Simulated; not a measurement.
# N8, PBE: a self-consistent calculation at fixed positions

Program: an electronic-structure code (development build), plane waves with its own PAW datasets. The cell is strained, with displaced atoms. It was generated, and needn't be a real material.

## Input

Lengths are in Å, energies in eV and positions fractional. Keys for the starting density, mixing and convergence are left out.

```yaml
crystal:
  lattice:
    - [5.65270693, -0.10488347, 0.00438148]
    - [-0.10488347, 5.64704123, -0.01719595]
    - [0.00438148, -0.01719595, 5.6136332]
  atoms:
    - { symbol: "N", position: [0.06810739, 0.04982451, 0.08135087] }
    - { symbol: "N", position: [0.45930884, 0.95690622, 0.55525932] }
    - { symbol: "N", position: [0.55529848, 0.44066199, 0.93950368] }
    - { symbol: "N", position: [0.95499373, 0.54041738, 0.4447178] }
    - { symbol: "N", position: [0.93931297, 0.96097458, 0.94475965] }
    - { symbol: "N", position: [0.54189502, 0.04932335, 0.46368959] }
    - { symbol: "N", position: [0.4547372, 0.53819176, 0.04981271] }
    - { symbol: "N", position: [0.03442977, 0.44143451, 0.5365082] }
kpoints:
  mp_grid: { grid: [3, 3, 3], shift: [0.0, 0.0, 0.5] }
magnetization:
  spin_polarized: false
scf:
  occupations: { method: cold, width: 0.1057 }
  lower_state_search: "off"
hamiltonian:
  pseudopotentials: { kind: paw }
  xc: pbe
basis:
  ecutwfc: 420
```

## Result

- Free energy: -3058.2862 eV per cell, -382.2858 eV per atom (its zero depends on the PAW datasets)
- Energy extrapolated to zero smearing: -3058.2862 eV per cell
- Valence electrons: 40
- k-points at the start of the run: 14
- Spin: not polarised

Electrons near each atom are the smooth valence density's integral over a sphere (radii in Å: N 1.02). The spheres may overlap, only waves up to 11 Å⁻¹ are summed, and the values aren't ionic charges.

| Atom | Electrons |
|---|---|
| N 1 | 5.31 |
| N 2 | 6.56 |
| N 3 | 5.88 |
| N 4 | 6.39 |
| N 5 | 5.31 |
| N 6 | 6.56 |
| N 7 | 5.88 |
| N 8 | 6.39 |

Long-wave Fourier components of the smooth valence density, as its integral over the cell times exp(-iG·r), in electrons:

| h k l | d, Å | Re | Im |
|---|---|---|---|
| 1 0 0 | 5.650 | -0.30 | 0.39 |
| 0 1 0 | 5.644 | 0.14 | -1.48 |
| 0 0 1 | 5.614 | -0.72 | -0.37 |
| 1 -1 0 | 4.069 | -0.56 | -0.50 |
| 0 1 -1 | 3.992 | -0.26 | -0.16 |
| 1 0 1 | 3.985 | -1.48 | -1.66 |
| 1 0 -1 | 3.979 | 0.41 | 1.41 |
| 0 1 1 | 3.968 | -0.35 | 0.27 |
| 1 1 0 | 3.921 | -0.70 | -0.62 |
| 1 -1 1 | 3.303 | 23.8 | -0.99 |
| 1 -1 -1 | 3.286 | 24.0 | 0.07 |
| 1 1 -1 | 3.219 | 24.0 | 0.54 |
| 1 1 1 | 3.209 | 22.8 | 0.50 |
| 2 0 0 | 2.825 | 20.0 | -0.18 |

This state isn't known to be the ground state.
